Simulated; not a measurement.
# AsCu4, PBE: a self-consistent calculation at fixed positions

Program: an electronic-structure code (development build), plane waves with its own PAW datasets. The cell is a crystal's, with a point defect. It was generated, and needn't be a real material.

## Input

Lengths are in Å, energies in eV and positions fractional. Keys for the starting density, mixing and convergence are left out.

```yaml
crystal:
  lattice:
    - [3.761092, -0.081408, 0.026679]
    - [-0.081408, 3.818084, 0.010628]
    - [0.041849, 0.016671, 5.988464]
  atoms:
    - { symbol: As, position: [0.952537, 0.527412, 0.671583] }
    - { symbol: Cu, position: [0.035678, 0.02001, 0.038546] }
    - { symbol: Cu, position: [0.457938, 0.503753, 0.97571] }
    - { symbol: Cu, position: [0.01292, 0.498779, 0.275824] }
    - { symbol: Cu, position: [0.497979, 0.953183, 0.71512] }
kpoints:
  mp_grid: { grid: [5, 5, 3], shift: [0.0, 0.5, 0.0] }
magnetization:
  spin_polarized: false
scf:
  occupations: { method: fermi_dirac, width: 0.02 }
  lower_state_search: "off"
hamiltonian:
  pseudopotentials: { kind: paw }
  xc: pbe
basis:
  ecutwfc: 420
```

## Result

- Free energy: -31354.8627 eV per cell, -6270.9725 eV per atom (its zero depends on the PAW datasets)
- Energy extrapolated to zero smearing: -31354.8618 eV per cell
- Valence electrons: 91
- k-points at the start of the run: 38
- Spin: not polarised

Electrons near each atom are the smooth valence density's integral over a sphere (radii in Å: As 1.40, Cu 1.40). The spheres may overlap, only waves up to 11 Å⁻¹ are summed, and the values aren't ionic charges.

| Atom | Electrons |
|---|---|
| As 1 | 14.05 |
| Cu 2 | 18.49 |
| Cu 3 | 18.64 |
| Cu 4 | 18.50 |
| Cu 5 | 18.58 |

Long-wave Fourier components of the smooth valence density, as its integral over the cell times exp(-iG·r), in electrons:

| h k l | d, Å | Re | Im |
|---|---|---|---|
| 0 0 1 | 5.988 | 21.5 | 9.95 |
| 0 1 0 | 3.815 | -12.1 | 4.85 |
| 1 0 0 | 3.758 | 10.9 | -5.85 |
| 0 1 1 | 3.227 | -2.64 | 10.6 |
| 0 1 -1 | 3.209 | 10.3 | -17.1 |
| 1 0 1 | 3.204 | -7.97 | -34.6 |
| 1 0 -1 | 3.163 | -0.07 | 17.8 |
| 0 0 2 | 2.994 | -5.79 | -12.2 |
| 1 -1 0 | 2.737 | -8.43 | 3.48 |
| 1 1 0 | 2.622 | -9.60 | -5.70 |
| 1 -1 1 | 2.495 | 34.0 | -4.13 |
| 1 -1 -1 | 2.483 | 33.6 | 10.7 |
| 1 1 1 | 2.414 | 37.1 | -7.75 |
| 1 1 -1 | 2.389 | 28.6 | 7.53 |

This state isn't known to be the ground state.
